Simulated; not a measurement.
# SbPrNi, RPBE: a self-consistent calculation at fixed positions

Program: an electronic-structure code (development build), plane waves with its own PAW datasets. The cell is a known structure type with other elements put in, at an estimated volume. It was generated, and needn't be a real material.

## Input

Lengths are in Å, energies in eV and positions fractional. Keys for the starting density, mixing and convergence are left out.

```yaml
crystal:
  lattice:
    - [0.0, 3.21984916, 3.21984916]
    - [3.21984916, 0.0, 3.21984916]
    - [3.21984916, 3.21984916, 0.0]
  atoms:
    - { symbol: Sb, position: [0.0, 0.0, 0.0] }
    - { symbol: Pr, position: [0.5, 0.5, 0.5], spin: 2, spin_axis: [0.70711, 0.70711, 0.0] }
    - { symbol: Ni, position: [0.25, 0.25, 0.25], spin: -2, spin_axis: [0.70711, 0.70711, 0.0] }
kpoints:
  mp_grid: { grid: [5, 5, 5], shift: [0.0, 0.0, 0.0] }
magnetization:
  noncollinear: true
  spin_orbit: false
scf:
  occupations: { method: fermi_dirac, width: 0.1223 }
hamiltonian:
  pseudopotentials: { kind: paw }
  xc: rpbe
basis:
  ecutwfc: 420
```

## Result

- Free energy: -19284.9273 eV per cell, -6428.3091 eV per atom (its zero depends on the PAW datasets)
- Energy extrapolated to zero smearing: -19284.7997 eV per cell
- Valence electrons: 46
- k-points at the start of the run: 125 (the crystal's symmetry wasn't imposed)
- Spin: spinor wavefunctions
- Total spin moment of the cell: about (1.4, 1.4, 0.0) μB

Electrons near each atom are the smooth valence density's integral over a sphere (radii in Å: Sb 1.40, Pr 1.40, Ni 1.38). The spheres may overlap, only waves up to 11 Å⁻¹ are summed, and the values aren't ionic charges. The spin moments are the program's own, under a smooth weight round each atom that overlaps its neighbours', so an atom can show some of a neighbour's spin and they needn't add up to the total.

| Atom | Electrons | Spin moment (x, y, z), μB |
|---|---|---|
| Sb 1 | 13.24 | -0.01, -0.01, 0.00 |
| Pr 2 | 10.57 | 1.29, 1.29, 0.00 |
| Ni 3 | 17.67 | -0.06, -0.06, 0.00 |

Long-wave Fourier components of the smooth valence density, as the integral over the cell of the density times exp(-iG·r), in electrons:

| h k l | d, Å | Re | Im |
|---|---|---|---|
| 0 1 0 | 3.718 | 3.12 | -14.9 |
| 1 0 0 | 3.718 | 3.12 | -14.9 |
| 1 1 1 | 3.718 | 3.12 | 14.9 |
| 0 0 1 | 3.718 | 3.12 | -14.9 |
| 0 1 1 | 3.220 | 1.49 | 0.00 |
| 1 0 1 | 3.220 | 1.49 | 0.00 |
| 1 1 0 | 3.220 | 1.49 | 0.00 |
| 1 2 1 | 2.277 | 21.7 | 0.00 |
| 2 1 1 | 2.277 | 21.7 | 0.00 |
| 0 1 -1 | 2.277 | 21.7 | 0.00 |
| 1 0 -1 | 2.277 | 21.7 | 0.00 |
| 1 1 2 | 2.277 | 21.7 | 0.00 |
| 1 -1 0 | 2.277 | 21.7 | 0.00 |
| 0 2 1 | 1.942 | 3.41 | 10.1 |

This state isn't known to be the ground state. An open f shell has many self-consistent states, and a run often ends in a higher one.
